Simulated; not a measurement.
# Si2Li2Tb, a composed functional: a self-consistent calculation at fixed positions

Program: an electronic-structure code (development build), plane waves with its own PAW datasets. The cell is a known structure type with other elements put in, at an estimated volume. It was generated, and needn't be a real material.

## Input

Lengths are in Å, energies in eV and positions fractional. Keys for the starting density, mixing and convergence are left out.

```yaml
crystal:
  lattice:
    - [0.0, 3.923077, 0.0]
    - [3.923077, 0.0, 0.0]
    - [1.961539, 1.961539, -5.224781]
  atoms:
    - { symbol: Si, position: [0.375, 0.375, 0.25] }
    - { symbol: Si, position: [0.625, 0.625, 0.75] }
    - { symbol: Li, position: [0.75, 0.25, 0.5] }
    - { symbol: Li, position: [0.25, 0.75, 0.5] }
    - { symbol: Tb, position: [0.0, 0.0, 0.0] }
kpoints:
  mp_grid: { grid: [5, 5, 4], shift: [0.0, 0.0, 0.0] }
magnetization:
  spin_polarized: false
scf:
  occupations: { method: fermi_dirac, width: 0.0387 }
  lower_state_search: "off"
hamiltonian:
  pseudopotentials: { kind: paw }
  xc: { exchange: rpw86, correlation: lyp }
basis:
  ecutwfc: 420
```

## Result

- Free energy: -11705.1686 eV per cell, -2341.0337 eV per atom (its zero depends on the PAW datasets)
- Energy extrapolated to zero smearing: -11705.1136 eV per cell
- Valence electrons: 33
- k-points at the start of the run: 33
- Spin: not polarised

Electrons near each atom are the smooth valence density's integral over a sphere (radii in Å: Si 1.40, Li 1.40, Tb 1.40). The spheres may overlap, only waves up to 11 Å⁻¹ are summed, and the values aren't ionic charges.

| Atom | Electrons |
|---|---|
| Si 1 | 3.41 |
| Si 2 | 3.41 |
| Li 3 | 3.39 |
| Li 4 | 3.39 |
| Tb 5 | 16.86 |

Long-wave Fourier components of the smooth valence density, as its integral over the cell times exp(-iG·r), in electrons:

| h k l | d, Å | Re | Im |
|---|---|---|---|
| 0 0 1 | 5.225 | 10.7 | 0.00 |
| 0 1 0 | 3.673 | 10.7 | 0.00 |
| 0 1 1 | 3.673 | 10.7 | 0.00 |
| 1 0 0 | 3.673 | 10.7 | 0.00 |
| 1 0 1 | 3.673 | 10.7 | 0.00 |
| 1 1 1 | 2.774 | 8.88 | 0.00 |
| 1 -1 0 | 2.774 | 8.88 | 0.00 |
| 0 0 2 | 2.612 | 12.4 | 0.00 |
| 0 1 2 | 2.605 | 11.4 | 0.00 |
| 0 1 -1 | 2.605 | 11.4 | 0.00 |
| 1 0 2 | 2.605 | 11.4 | 0.00 |
| 1 0 -1 | 2.605 | 11.4 | 0.00 |
| 1 1 0 | 2.450 | 13.1 | 0.00 |
| 1 1 2 | 2.450 | 13.1 | 0.00 |

A later search on this cell and these settings reached a state 61 meV per atom lower, so the state above isn't the ground state.
